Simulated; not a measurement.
# O3Cr, PBE: a self-consistent calculation at fixed positions

Program: an electronic-structure code (development build), plane waves with its own PAW datasets. The system is an isolated atom, molecule or cluster in a periodic box.

## Input

Lengths are in Å, energies in eV and positions fractional. Keys for the starting density, mixing and convergence are left out.

```yaml
crystal:
  lattice:
    - [15.158666, 0.0, 0.0]
    - [0.0, 15.158666, 0.0]
    - [0.0, 0.0, 15.158666]
  atoms:
    - { symbol: O, position: [0.5, 0.5, 0.5] }
    - { symbol: Cr, position: [0.43721733, 0.589238537, 0.446926575] }
    - { symbol: O, position: [0.32854317, 0.579486374, 0.5] }
    - { symbol: O, position: [0.483108819, 0.688229124, 0.5] }
kpoints:
  mp_grid: { grid: [1, 1, 1], shift: [0.0, 0.0, 0.0] }
magnetization:
  spin_polarized: false
scf:
  occupations: { method: fermi_dirac, width: 0.0159 }
  lower_state_search: "off"
hamiltonian:
  pseudopotentials: { kind: paw }
  xc: pbe
basis:
  ecutwfc: 420
```

## Result

- Free energy: -5073.2992 eV per cell, -1268.3248 eV per atom (its zero depends on the PAW datasets)
- Energy extrapolated to zero smearing: -5073.2992 eV per cell
- Valence electrons: 32
- k-points at the start of the run: 1
- Spin: not polarised

Electrons near each atom are the smooth valence density's integral over a sphere (radii in Å: O 0.95, Cr 1.40). The spheres may overlap, only waves up to 11 Å⁻¹ are summed, and the values aren't ionic charges.

| Atom | Electrons |
|---|---|
| O 1 | 5.36 |
| Cr 2 | 13.86 |
| O 3 | 5.36 |
| O 4 | 5.36 |

Long-wave Fourier components of the smooth valence density, as its integral over the cell times exp(-iG·r), in electrons:

| h k l | d, Å | Re | Im |
|---|---|---|---|
| 0 0 1 | 15.159 | -30.9 | -4.12 |
| 0 1 0 | 15.159 | -24.9 | 15.6 |
| 1 0 0 | 15.159 | -27.2 | -11.1 |
| 0 1 1 | 10.719 | 26.1 | -11.5 |
| 0 1 -1 | 10.719 | 21.8 | -18.4 |
| 1 0 1 | 10.719 | 24.6 | 14.4 |
| 1 0 -1 | 10.719 | 27.7 | 6.91 |
| 1 1 0 | 10.719 | 26.6 | -4.14 |
| 1 -1 0 | 10.719 | 15.1 | 22.3 |
| 1 1 1 | 8.752 | -26.2 | 0.04 |
| 1 1 -1 | 8.752 | -24.9 | 7.90 |
| 1 -1 1 | 8.752 | -11.2 | -23.7 |
| 1 -1 -1 | 8.752 | -17.7 | -19.2 |
| 0 0 2 | 7.579 | 27.6 | 7.52 |

This state isn't known to be the ground state.
